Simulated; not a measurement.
# V2Rb2Br6, PBE: a self-consistent calculation at fixed positions

Program: an electronic-structure code (development build), plane waves with its own PAW datasets. The cell matches entry 1530069 of the Crystallography Open Database, at 0.993 times its volume per atom.

## Input

Lengths are in Å, energies in eV and positions fractional. Keys for the starting density, mixing and convergence are left out.

```yaml
crystal:
  lattice:
    - [7.38934, 0.0, 0.0]
    - [-3.69467, 6.39936, 0.0]
    - [0.0, 0.0, 6.264181]
  atoms:
    - { symbol: V, position: [0.0, 0.0, 0.0] }
    - { symbol: V, position: [0.0, 0.0, 0.5] }
    - { symbol: Rb, position: [0.3333, 0.6667, 0.75] }
    - { symbol: Rb, position: [0.6666, 0.3333, 0.25] }
    - { symbol: Br, position: [0.1666, 0.3332, 0.25] }
    - { symbol: Br, position: [0.8334, 0.1666, 0.75] }
    - { symbol: Br, position: [0.6668, 0.8334, 0.25] }
    - { symbol: Br, position: [0.8334, 0.6668, 0.75] }
    - { symbol: Br, position: [0.1666, 0.8334, 0.25] }
    - { symbol: Br, position: [0.3332, 0.1666, 0.75] }
kpoints:
  mp_grid: { grid: [3, 3, 3], shift: [0.0, 0.0, 0.0] }
magnetization:
  spin_polarized: false
scf:
  occupations: { method: fermi_dirac }
  lower_state_search: "off"
hamiltonian:
  pseudopotentials: { kind: paw }
  xc: pbe
basis:
  ecutwfc: 420
```

## Result

- Free energy: -29068.7365 eV per cell, -2906.8736 eV per atom (its zero depends on the PAW datasets)
- Energy extrapolated to zero smearing: -29068.4684 eV per cell
- Valence electrons: 86
- k-points at the start of the run: 8
- Spin: not polarised

Electrons near each atom are the smooth valence density's integral over a sphere (radii in Å: V 1.40, Rb 1.40, Br 1.40). The spheres may overlap, only waves up to 11 Å⁻¹ are summed, and the values aren't ionic charges.

| Atom | Electrons |
|---|---|
| V 1 | 11.92 |
| V 2 | 11.92 |
| Rb 3 | 7.43 |
| Rb 4 | 7.43 |
| Br 5 | 6.12 |
| Br 6 | 6.12 |
| Br 7 | 6.12 |
| Br 8 | 6.12 |
| Br 9 | 6.12 |
| Br 10 | 6.12 |

Long-wave Fourier components of the smooth valence density, as its integral over the cell times exp(-iG·r), in electrons:

| h k l | d, Å | Re | Im |
|---|---|---|---|
| 0 1 0 | 6.399 | 21.7 | 0.00 |
| 1 0 0 | 6.399 | 21.6 | 0.00 |
| 1 -1 0 | 6.399 | 21.6 | 0.00 |
| 0 1 1 | 4.476 | -2.24 | 0.00 |
| 0 1 -1 | 4.476 | 2.24 | 0.00 |
| 1 0 1 | 4.476 | 2.24 | 0.00 |
| 1 0 -1 | 4.476 | -2.24 | 0.00 |
| 1 -1 1 | 4.476 | -2.24 | 0.00 |
| 1 -1 -1 | 4.476 | 2.24 | 0.00 |
| 1 1 0 | 3.695 | 21.3 | 0.00 |
| 1 -2 0 | 3.695 | 21.3 | 0.00 |
| 2 -1 0 | 3.695 | 21.3 | 0.01 |
| 0 2 0 | 3.200 | 3.32 | 0.00 |
| 2 0 0 | 3.200 | 3.33 | 0.00 |

This state isn't known to be the ground state.
